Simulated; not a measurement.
# RuTb, a composed functional: a self-consistent calculation at fixed positions

Program: an electronic-structure code (development build), plane waves with its own PAW datasets. The cell is a known structure type with other elements put in, then strained and with its atoms displaced. It was generated, and needn't be a real material.

## Input

Lengths are in Å, energies in eV and positions fractional. Keys for the starting density, mixing and convergence are left out.

```yaml
crystal:
  lattice:
    - [3.415211, 0.097545, 0.066524]
    - [0.097545, 3.391298, -0.024692]
    - [0.066524, -0.024692, 3.553956]
  atoms:
    - { symbol: Ru, position: [0.532064, 0.527707, 0.521359] }
    - { symbol: Tb, position: [0.9452, 0.032721, 0.996106] }
kpoints:
  mp_grid: { grid: [5, 5, 5], shift: [0.0, 0.0, 0.5] }
magnetization:
  spin_polarized: false
scf:
  occupations: { method: methfessel_paxton, width: 0.1353 }
  lower_state_search: "off"
hamiltonian:
  pseudopotentials: { kind: paw }
  xc: { exchange: b88, correlation: lyp }
basis:
  ecutwfc: 420
```

## Result

- Free energy: -15852.9901 eV per cell, -7926.4951 eV per atom (its zero depends on the PAW datasets)
- Energy extrapolated to zero smearing: -15852.9933 eV per cell
- Valence electrons: 35
- k-points at the start of the run: 63
- Spin: not polarised

Electrons near each atom are the smooth valence density's integral over a sphere (radii in Å: Ru 1.40, Tb 1.40). The spheres may overlap, only waves up to 11 Å⁻¹ are summed, and the values aren't ionic charges.

| Atom | Electrons |
|---|---|
| Ru 1 | 15.08 |
| Tb 2 | 17.08 |

Long-wave Fourier components of the smooth valence density, as its integral over the cell times exp(-iG·r), in electrons:

| h k l | d, Å | Re | Im |
|---|---|---|---|
| 0 0 1 | 3.552 | 2.05 | 1.82 |
| 1 0 0 | 3.409 | 1.45 | 6.52 |
| 0 1 0 | 3.387 | 1.86 | -0.74 |
| 1 0 1 | 2.509 | 16.8 | 0.93 |
| 1 1 0 | 2.475 | 17.1 | -1.54 |
| 0 1 -1 | 2.471 | 17.4 | -2.54 |
| 0 1 1 | 2.432 | 16.8 | -4.07 |
| 1 0 -1 | 2.413 | 16.7 | 2.49 |
| 1 -1 0 | 2.336 | 15.2 | 4.62 |
| 1 1 1 | 2.047 | 2.60 | 4.21 |
| 1 1 -1 | 2.015 | 2.04 | 2.28 |
| 1 -1 1 | 1.986 | 0.78 | 5.05 |
| 1 -1 -1 | 1.919 | 0.94 | 3.07 |
| 0 0 2 | 1.776 | 10.8 | -0.90 |

A later search on this cell and these settings reached a state 49 meV per atom lower, so the state above isn't the ground state.
